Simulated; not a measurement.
# Pb4Au8, a composed functional: a self-consistent calculation at fixed positions

Program: an electronic-structure code (development build), plane waves with its own PAW datasets. The cell is strained, with displaced atoms. It was generated, and needn't be a real material.

## Input

Lengths are in Å, energies in eV and positions fractional. Keys for the starting density, mixing and convergence are left out.

```yaml
crystal:
  lattice:
    - [-3.952981, -0.074876, 3.989872]
    - [3.863904, 0.031631, 3.900795]
    - [0.106507, 8.027159, -0.043245]
  atoms:
    - { symbol: Pb, position: [0.958261, 0.957877, 0.008146] }
    - { symbol: Pb, position: [0.4999, 0.459243, 0.521424] }
    - { symbol: Pb, position: [0.977609, 0.51903, 0.238188] }
    - { symbol: Pb, position: [0.542968, 0.025923, 0.712775] }
    - { symbol: Au, position: [0.983163, 0.264366, 0.627388] }
    - { symbol: Au, position: [0.530929, 0.813776, 0.112284] }
    - { symbol: Au, position: [0.24487, 0.53975, 0.880992] }
    - { symbol: Au, position: [0.786671, 0.955784, 0.372061] }
    - { symbol: Au, position: [0.250004, 0.014716, 0.381089] }
    - { symbol: Au, position: [0.802192, 0.495739, 0.875551] }
    - { symbol: Au, position: [0.029302, 0.736115, 0.636781] }
    - { symbol: Au, position: [0.525517, 0.228303, 0.108498] }
kpoints:
  mp_grid: { grid: [3, 4, 3], shift: [0.5, 0.5, 0.0] }
magnetization:
  spin_polarized: false
scf:
  occupations: { method: fermi_dirac }
  lower_state_search: "off"
hamiltonian:
  pseudopotentials: { kind: paw }
  xc: { exchange: { rpw86: 0.74, pbe: 0.26 }, correlation: pbe }
basis:
  ecutwfc: 420
```

## Result

- Free energy: -153535.9126 eV per cell, -12794.6594 eV per atom (its zero depends on the PAW datasets)
- Energy extrapolated to zero smearing: -153535.8456 eV per cell
- Valence electrons: 208
- k-points at the start of the run: 18
- Spin: not polarised

Electrons near each atom are the smooth valence density's integral over a sphere (radii in Å: Pb 1.40, Au 1.40). The spheres may overlap, only waves up to 11 Å⁻¹ are summed, and the values aren't ionic charges.

| Atom | Electrons |
|---|---|
| Pb 1 | 12.11 |
| Pb 2 | 12.04 |
| Pb 3 | 12.01 |
| Pb 4 | 12.06 |
| Au 5 | 18.00 |
| Au 6 | 18.19 |
| Au 7 | 18.02 |
| Au 8 | 17.99 |
| Au 9 | 17.87 |
| Au 10 | 18.06 |
| Au 11 | 18.06 |
| Au 12 | 18.09 |

Long-wave Fourier components of the smooth valence density, as its integral over the cell times exp(-iG·r), in electrons:

| h k l | d, Å | Re | Im |
|---|---|---|---|
| 0 0 1 | 8.025 | 1.71 | 3.94 |
| 1 0 0 | 5.615 | 9.57 | 10.7 |
| 0 1 0 | 5.490 | 5.40 | 5.00 |
| 1 0 -1 | 4.659 | -22.7 | -14.1 |
| 0 1 1 | 4.556 | -16.2 | -24.5 |
| 1 0 1 | 4.544 | -14.9 | 27.8 |
| 0 1 -1 | 4.507 | -20.2 | 36.2 |
| 0 0 2 | 4.012 | 5.20 | -8.60 |
| 1 1 0 | 3.944 | -9.86 | 13.6 |
| 1 -1 0 | 3.907 | -14.1 | -4.63 |
| 1 1 -1 | 3.555 | -3.07 | -3.06 |
| 1 -1 -1 | 3.550 | -8.03 | 14.3 |
| 1 1 1 | 3.525 | -7.74 | 12.8 |
| 1 -1 1 | 3.476 | -13.1 | -7.63 |

This state isn't known to be the ground state.
